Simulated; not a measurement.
# Cu2O4H4, PBE: a self-consistent calculation at fixed positions

Program: an electronic-structure code (development build), plane waves with its own PAW datasets. The cell matches entry 9007849 of the Crystallography Open Database, at 0.968 times its volume per atom.

## Input

Lengths are in Å, energies in eV and positions fractional. Keys for the starting density, mixing and convergence are left out.

```yaml
crystal:
  lattice:
    - [1.45784963, 5.2400669, 0.0]
    - [1.45784963, -5.2400669, 0.0]
    - [0.0, 0.0, -5.20039416]
  atoms:
    - { symbol: Cu, position: [0.182, 0.818, 0.75], spin: -0.65 }
    - { symbol: Cu, position: [0.818, 0.182, 0.25], spin: -0.65 }
    - { symbol: O, position: [0.5583, 0.4417, 0.7466] }
    - { symbol: O, position: [0.4417, 0.5583, 0.2466] }
    - { symbol: O, position: [0.7994, 0.2006, 0.8033] }
    - { symbol: O, position: [0.2006, 0.7994, 0.3033] }
    - { symbol: H, position: [0.5058, 0.4942, 0.5882] }
    - { symbol: H, position: [0.4942, 0.5058, 0.0882] }
    - { symbol: H, position: [0.9001, 0.0999, 0.8086] }
    - { symbol: H, position: [0.0999, 0.9001, 0.3086] }
kpoints:
  mp_grid: { grid: [6, 6, 4], shift: [0.5, 0.5, 0.5] }
magnetization:
  spin_polarized: true
scf:
  occupations: { method: fermi_dirac }
hamiltonian:
  pseudopotentials: { kind: paw }
  xc: pbe
basis:
  ecutwfc: 420
```

## Result

- Free energy: -15580.6152 eV per cell, -1558.0615 eV per atom (its zero depends on the PAW datasets)
- Valence electrons: 66
- Spin: collinear
- Total spin moment of the cell: about -1.7 μB

Electrons near each atom are the smooth valence density's integral over a sphere (radii in Å: Cu 1.40, O 0.95, H 0.66). The spheres may overlap, only waves up to 11 Å⁻¹ are summed, and the values aren't ionic charges. The spin moments are the program's own, from other spheres that don't overlap.

| Atom | Electrons | Spin moment, μB |
|---|---|---|
| Cu 1 | 19.08 | -0.57 |
| Cu 2 | 19.08 | -0.57 |
| O 3 | 5.85 | -0.06 |
| O 4 | 5.85 | -0.06 |
| O 5 | 5.78 | -0.06 |
| O 6 | 5.78 | -0.06 |
| H 7 | 1.00 | 0.00 |
| H 8 | 1.00 | 0.00 |
| H 9 | 0.85 | -0.01 |
| H 10 | 0.85 | -0.01 |

Long-wave Fourier components of the smooth valence density, as its integral over the cell times exp(-iG·r), in electrons:

| h k l | d, Å | Re | Im |
|---|---|---|---|
| 1 -1 0 | 5.240 | -21.3 | 0.00 |
| 1 -1 1 | 3.691 | 23.7 | 2.58 |
| 1 -1 -1 | 3.691 | -23.7 | 2.58 |
| 1 0 0 | 2.809 | 6.04 | 0.00 |
| 0 1 0 | 2.809 | 6.04 | 0.00 |
| 2 -2 0 | 2.620 | -0.07 | 0.00 |
| 0 0 2 | 2.600 | -41.5 | 4.40 |
| 1 0 1 | 2.471 | 13.8 | 2.46 |
| 1 0 -1 | 2.471 | -13.8 | 2.46 |
| 0 1 1 | 2.471 | -13.8 | -2.46 |
| 0 1 -1 | 2.471 | 13.8 | -2.46 |
| 2 -2 1 | 2.340 | -11.6 | -1.85 |
| 2 -2 -1 | 2.340 | 11.6 | -1.85 |
| 1 -1 2 | 2.329 | 15.9 | -4.37 |

This state isn't known to be the ground state.
